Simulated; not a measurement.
# Sn10K4, BLYP: a self-consistent calculation at fixed positions

Program: an electronic-structure code (development build), plane waves with its own PAW datasets. The cell is a known structure type with other elements put in, at an estimated volume. It was generated, and needn't be a real material.

## Input

Lengths are in Å, energies in eV and positions fractional. Keys for the starting density, mixing and convergence are left out.

```yaml
crystal:
  lattice:
    - [10.918929, 0.0, 0.0]
    - [0.0, 10.918929, 0.0]
    - [0.0, 0.0, 3.272022]
  atoms:
    - { symbol: Sn, position: [0.0, 0.5, 0.0] }
    - { symbol: Sn, position: [0.5, 0.0, 0.0] }
    - { symbol: K, position: [0.17917, 0.67917, 0.5] }
    - { symbol: K, position: [0.32083, 0.17917, 0.5] }
    - { symbol: K, position: [0.82083, 0.32083, 0.5] }
    - { symbol: K, position: [0.67917, 0.82083, 0.5] }
    - { symbol: Sn, position: [0.06336, 0.20674, 0.0] }
    - { symbol: Sn, position: [0.79326, 0.06336, 0.0] }
    - { symbol: Sn, position: [0.93664, 0.79326, 0.0] }
    - { symbol: Sn, position: [0.20674, 0.93664, 0.0] }
    - { symbol: Sn, position: [0.56336, 0.29326, 0.0] }
    - { symbol: Sn, position: [0.29326, 0.43664, 0.0] }
    - { symbol: Sn, position: [0.43664, 0.70674, 0.0] }
    - { symbol: Sn, position: [0.70674, 0.56336, 0.0] }
kpoints:
  mp_grid: { grid: [2, 2, 6], shift: [0.0, 0.0, 0.5] }
magnetization:
  spin_polarized: false
scf:
  occupations: { method: fermi_dirac }
  lower_state_search: "off"
hamiltonian:
  pseudopotentials: { kind: paw }
  xc: blyp
basis:
  ecutwfc: 420
```

## Result

- Free energy: -66577.1743 eV per cell, -4755.5124 eV per atom (its zero depends on the PAW datasets)
- Energy extrapolated to zero smearing: -66577.0497 eV per cell
- Valence electrons: 176
- k-points at the start of the run: 9
- Spin: not polarised

Electrons near each atom are the smooth valence density's integral over a sphere (radii in Å: Sn 1.40, K 1.40). The spheres may overlap, only waves up to 11 Å⁻¹ are summed, and the values aren't ionic charges.

| Atom | Electrons |
|---|---|
| Sn 1 | 12.25 |
| Sn 2 | 12.25 |
| K 3 | 8.02 |
| K 4 | 8.02 |
| K 5 | 8.02 |
| K 6 | 8.02 |
| Sn 7 | 12.20 |
| Sn 8 | 12.20 |
| Sn 9 | 12.20 |
| Sn 10 | 12.20 |
| Sn 11 | 12.20 |
| Sn 12 | 12.20 |
| Sn 13 | 12.20 |
| Sn 14 | 12.20 |

Long-wave Fourier components of the smooth valence density, as its integral over the cell times exp(-iG·r), in electrons:

| h k l | d, Å | Re | Im |
|---|---|---|---|
| 1 1 0 | 7.721 | -6.21 | 0.00 |
| 1 -1 0 | 7.721 | -6.21 | 0.00 |
| 0 2 0 | 5.460 | -2.30 | 0.00 |
| 2 0 0 | 5.460 | -2.30 | 0.00 |
| 1 2 0 | 4.883 | 2.23 | 0.00 |
| 1 -2 0 | 4.883 | -2.23 | 0.00 |
| 2 1 0 | 4.883 | -2.23 | 0.00 |
| 2 -1 0 | 4.883 | 2.23 | 0.00 |
| 2 2 0 | 3.860 | -17.8 | 0.00 |
| 2 -2 0 | 3.860 | -17.8 | 0.00 |
| 1 3 0 | 3.453 | -29.7 | 0.00 |
| 1 -3 0 | 3.453 | -29.7 | 0.00 |
| 3 1 0 | 3.453 | -29.7 | 0.00 |
| 3 -1 0 | 3.453 | -29.7 | 0.00 |

This state isn't known to be the ground state.
